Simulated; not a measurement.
# ZrF6Cs2, PBE: a self-consistent calculation at fixed positions

Program: an electronic-structure code (development build), plane waves with its own PAW datasets. The cell matches entry 1534287 of the Crystallography Open Database, at 1.024 times its volume per atom.

## Input

Lengths are in Å, energies in eV and positions fractional. Keys for the starting density, mixing and convergence are left out.

```yaml
crystal:
  lattice:
    - [3.230833, 5.595964, 0.0]
    - [-3.230833, 5.595964, 0.0]
    - [0.0, 0.0, 5.050382]
  atoms:
    - { symbol: Zr, position: [0.0, 0.0, 0.0] }
    - { symbol: F, position: [0.16, 0.68, 0.198] }
    - { symbol: F, position: [0.16, 0.16, 0.198] }
    - { symbol: F, position: [0.68, 0.16, 0.198] }
    - { symbol: F, position: [0.84, 0.32, 0.802] }
    - { symbol: F, position: [0.32, 0.84, 0.802] }
    - { symbol: F, position: [0.84, 0.84, 0.802] }
    - { symbol: Cs, position: [0.3333, 0.3334, 0.692] }
    - { symbol: Cs, position: [0.6667, 0.6666, 0.308] }
kpoints:
  mp_grid: { grid: [3, 3, 4], shift: [0.0, 0.0, 0.0] }
magnetization:
  spin_polarized: false
scf:
  occupations: { method: fermi_dirac }
  lower_state_search: "off"
hamiltonian:
  pseudopotentials: { kind: paw }
  xc: pbe
basis:
  ecutwfc: 420
```

## Result

- Free energy: -20389.4758 eV per cell, -2265.4973 eV per atom (its zero depends on the PAW datasets)
- Energy extrapolated to zero smearing: -20389.4758 eV per cell
- Valence electrons: 72
- k-points at the start of the run: 14
- Spin: not polarised

Electrons near each atom are the smooth valence density's integral over a sphere (radii in Å: Zr 1.40, F 0.96, Cs 1.40). The spheres may overlap, only waves up to 11 Å⁻¹ are summed, and the values aren't ionic charges.

| Atom | Electrons |
|---|---|
| Zr 1 | 10.32 |
| F 2 | 6.71 |
| F 3 | 6.71 |
| F 4 | 6.71 |
| F 5 | 6.71 |
| F 6 | 6.71 |
| F 7 | 6.71 |
| Cs 8 | 6.70 |
| Cs 9 | 6.70 |

Long-wave Fourier components of the smooth valence density, as its integral over the cell times exp(-iG·r), in electrons:

| h k l | d, Å | Re | Im |
|---|---|---|---|
| 0 1 0 | 5.596 | 11.4 | 0.00 |
| 1 0 0 | 5.596 | 11.4 | 0.00 |
| 1 1 0 | 5.596 | 11.4 | 0.00 |
| 0 0 1 | 5.050 | 17.1 | 0.00 |
| 0 1 1 | 3.749 | 9.17 | 0.00 |
| 0 1 -1 | 3.749 | 13.2 | 0.00 |
| 1 0 1 | 3.749 | 9.17 | 0.00 |
| 1 0 -1 | 3.749 | 13.2 | 0.00 |
| 1 1 1 | 3.749 | 13.2 | 0.00 |
| 1 1 -1 | 3.749 | 9.17 | 0.00 |
| 1 -1 0 | 3.231 | 1.83 | 0.00 |
| 1 2 0 | 3.231 | 1.83 | 0.00 |
| 2 1 0 | 3.231 | 1.83 | 0.00 |
| 0 2 0 | 2.798 | -13.1 | 0.00 |

This state isn't known to be the ground state.
